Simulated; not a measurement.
# Au2Y, r2SCAN: a self-consistent calculation at fixed positions

Program: an electronic-structure code (development build), plane waves with its own PAW datasets. The cell is a known structure type with other elements put in, then strained and with its atoms displaced. It was generated, and needn't be a real material.

## Input

Lengths are in Å, energies in eV and positions fractional. Keys for the starting density, mixing and convergence are left out.

```yaml
crystal:
  lattice:
    - [0.028862, 4.169311, 0.018735]
    - [4.143745, 0.028862, 0.027871]
    - [2.052437, 2.076321, -5.0289]
  atoms:
    - { symbol: Au, position: [0.773435, 0.281402, 0.485075] }
    - { symbol: Au, position: [0.251892, 0.732148, 0.491819] }
    - { symbol: "Y", position: [0.998115, 0.020304, 0.99001] }
kpoints:
  mp_grid: { grid: [5, 5, 4], shift: [0.5, 0.0, 0.5] }
magnetization:
  spin_polarized: false
scf:
  occupations: { method: gaussian, width: 0.1834 }
  lower_state_search: "off"
hamiltonian:
  pseudopotentials: { kind: paw }
  xc: r2scan
basis:
  ecutwfc: 500
```

## Result

- Free energy: -30187.6567 eV per cell, -10062.5522 eV per atom (its zero depends on the PAW datasets)
- Energy extrapolated to zero smearing: -30187.6319 eV per cell
- Valence electrons: 49
- k-points at the start of the run: 50
- Spin: not polarised

Electrons near each atom are the smooth valence density's integral over a sphere (radii in Å: Au 1.40, Y 1.40). The spheres may overlap, only waves up to 11 Å⁻¹ are summed, and the values aren't ionic charges.

| Atom | Electrons |
|---|---|
| Au 1 | 17.78 |
| Au 2 | 17.78 |
| Y 3 | 8.60 |

Long-wave Fourier components of the smooth valence density, as its integral over the cell times exp(-iG·r), in electrons:

| h k l | d, Å | Re | Im |
|---|---|---|---|
| 0 0 1 | 5.052 | -23.9 | -1.81 |
| 1 0 0 | 3.866 | 8.43 | -0.07 |
| 0 1 0 | 3.851 | 2.12 | -0.64 |
| 1 0 1 | 3.842 | 5.17 | 0.49 |
| 0 1 1 | 3.816 | 10.1 | -0.31 |
| 1 1 1 | 2.959 | -17.6 | 0.85 |
| 1 -1 0 | 2.919 | -17.8 | 1.55 |
| 1 0 -1 | 2.631 | 2.60 | 0.05 |
| 0 1 -1 | 2.631 | 7.90 | -1.25 |
| 1 0 2 | 2.608 | 4.82 | 0.62 |
| 0 1 2 | 2.596 | 2.10 | -0.24 |
| 1 1 0 | 2.571 | 23.6 | -2.87 |
| 1 1 2 | 2.536 | 23.6 | 0.49 |
| 1 -1 1 | 2.531 | 23.6 | 1.54 |

This state isn't known to be the ground state.
